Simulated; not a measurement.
# C2OCl3H, a composed functional: a self-consistent calculation at fixed positions

Program: an electronic-structure code (development build), plane waves with its own PAW datasets. The system is an isolated atom, molecule or cluster in a periodic box.

## Input

Lengths are in Å, energies in eV and positions fractional. Keys for the starting density, mixing and convergence are left out.

```yaml
crystal:
  lattice:
    - [10.856688, 0.0, 0.0]
    - [0.0, 10.795938, 0.0]
    - [0.0, 0.0, 11.089352]
  atoms:
    - { symbol: C, position: [0.584478371, 0.502934493, 0.503885473], spin: 2.0 }
    - { symbol: C, position: [0.448368151, 0.495075134, 0.479102077] }
    - { symbol: O, position: [0.417541267, 0.428584597, 0.373197693] }
    - { symbol: Cl, position: [0.633211431, 0.586037028, 0.626802307] }
    - { symbol: Cl, position: [0.389717347, 0.652616896, 0.463189254] }
    - { symbol: Cl, position: [0.366788569, 0.429611893, 0.607244582] }
    - { symbol: H, position: [0.454075868, 0.347383104, 0.386064792] }
kpoints:
  mp_grid: { grid: [1, 1, 1], shift: [0.0, 0.0, 0.0] }
magnetization:
  spin_polarized: true
scf:
  occupations: { method: fermi_dirac, width: 0.0223 }
hamiltonian:
  pseudopotentials: { kind: paw }
  xc: { exchange: r2scan, correlation: pbesol }
basis:
  ecutwfc: 500
```

## Result

- Free energy: -4347.1555 eV per cell, -621.0222 eV per atom (its zero depends on the PAW datasets)
- Energy extrapolated to zero smearing: -4347.1555 eV per cell
- Valence electrons: 36
- k-points at the start of the run: 1
- Spin: collinear
- Total spin moment of the cell: about 0.0 μB

Electrons near each atom are the smooth valence density's integral over a sphere (radii in Å: C 1.06, O 0.95, Cl 1.28, H 0.66). The spheres may overlap, only waves up to 11 Å⁻¹ are summed, and the values aren't ionic charges. The spin moments are the program's own, from other spheres that don't overlap.

| Atom | Electrons | Spin moment, μB |
|---|---|---|
| C 1 | 3.84 | 0.00 |
| C 2 | 4.49 | 0.00 |
| O 3 | 5.98 | 0.00 |
| Cl 4 | 6.37 | 0.00 |
| Cl 5 | 6.31 | -0.03 |
| Cl 6 | 6.33 | 0.03 |
| H 7 | 1.04 | 0.00 |

Long-wave Fourier components of the smooth valence density, as its integral over the cell times exp(-iG·r), in electrons:

| h k l | d, Å | Re | Im |
|---|---|---|---|
| 0 0 1 | 11.089 | -28.6 | 2.12 |
| 1 0 0 | 10.857 | -26.7 | -6.76 |
| 0 1 0 | 10.796 | -29.0 | 2.70 |
| 1 0 1 | 7.758 | 17.8 | 5.71 |
| 1 0 -1 | 7.758 | 25.2 | 5.83 |
| 0 1 1 | 7.736 | 21.3 | -4.93 |
| 0 1 -1 | 7.736 | 24.6 | -0.81 |
| 1 1 0 | 7.655 | 19.1 | 3.09 |
| 1 -1 0 | 7.655 | 24.2 | 6.10 |
| 1 1 1 | 6.300 | -12.0 | -4.22 |
| 1 1 -1 | 6.300 | -20.4 | 0.23 |
| 1 -1 1 | 6.300 | -17.0 | -2.85 |
| 1 -1 -1 | 6.300 | -19.7 | -8.31 |
| 0 0 2 | 5.545 | 12.6 | -1.76 |

This state isn't known to be the ground state.
